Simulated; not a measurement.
# YSn2Al2, a composed functional: a self-consistent calculation at fixed positions

Program: an electronic-structure code (development build), plane waves with its own PAW datasets. The cell is a known structure type with other elements put in, then strained and with its atoms displaced. It was generated, and needn't be a real material.

## Input

Lengths are in Å, energies in eV and positions fractional. Keys for the starting density, mixing and convergence are left out.

```yaml
crystal:
  lattice:
    - [4.414545, 0.15794, 0.018972]
    - [-2.070493, 3.796181, 0.097706]
    - [0.030224, 0.197185, 7.236611]
  atoms:
    - { symbol: "Y", position: [0.977943, 0.039998, 0.988739] }
    - { symbol: Sn, position: [0.326847, 0.639446, 0.267392] }
    - { symbol: Sn, position: [0.687512, 0.336012, 0.755186] }
    - { symbol: Al, position: [0.345416, 0.673537, 0.676657] }
    - { symbol: Al, position: [0.671623, 0.309814, 0.36336] }
kpoints:
  mp_grid: { grid: [3, 3, 2], shift: [0, 0, 0] }
magnetization:
  spin_polarized: false
scf:
  occupations: { method: fermi_dirac }
hamiltonian:
  pseudopotentials: { kind: paw }
  xc: { preset: r2scan0, exx: 0.26 }
basis:
  ecutwfc: 500
```

## Result

The hybrid ran on the mesh above. Its free energy and density were then corrected to a 5×5×3 mesh, by adding the change that an r2SCAN run showed between the two meshes.

- Free energy: -17017.4318 eV per cell, -3403.4864 eV per atom (its zero depends on the PAW datasets)
- Valence electrons: 45
- k-points at the start of the run: 10
- Spin: not polarised

Electrons near each atom are the smooth valence density's integral over a sphere (radii in Å: Y 1.40, Sn 1.40, Al 1.40). The spheres may overlap, only waves up to 11 Å⁻¹ are summed, and the values aren't ionic charges.

| Atom | Electrons |
|---|---|
| Y 1 | 8.81 |
| Sn 2 | 12.50 |
| Sn 3 | 12.63 |
| Al 4 | 2.05 |
| Al 5 | 2.01 |

Long-wave Fourier components of the smooth valence density, as its integral over the cell times exp(-iG·r), in electrons:

| h k l | d, Å | Re | Im |
|---|---|---|---|
| 0 0 1 | 7.228 | 5.86 | 1.05 |
| 1 0 0 | 3.950 | -2.96 | 1.38 |
| 0 1 0 | 3.864 | -5.93 | -2.63 |
| 1 -1 0 | 3.716 | -4.61 | 3.75 |
| 0 0 2 | 3.614 | -13.2 | 3.78 |
| 1 0 1 | 3.515 | -8.87 | 2.95 |
| 0 1 1 | 3.487 | 20.6 | -0.94 |
| 1 0 -1 | 3.419 | 22.0 | 0.74 |
| 1 -1 -1 | 3.334 | -8.37 | 2.66 |
| 0 1 -1 | 3.333 | -7.23 | -3.71 |
| 1 -1 1 | 3.276 | 19.8 | -0.31 |
| 0 1 2 | 2.714 | 12.8 | -1.06 |
| 1 0 2 | 2.711 | 11.3 | 0.01 |
| 1 0 -2 | 2.624 | 9.79 | 0.56 |

This state isn't known to be the ground state.
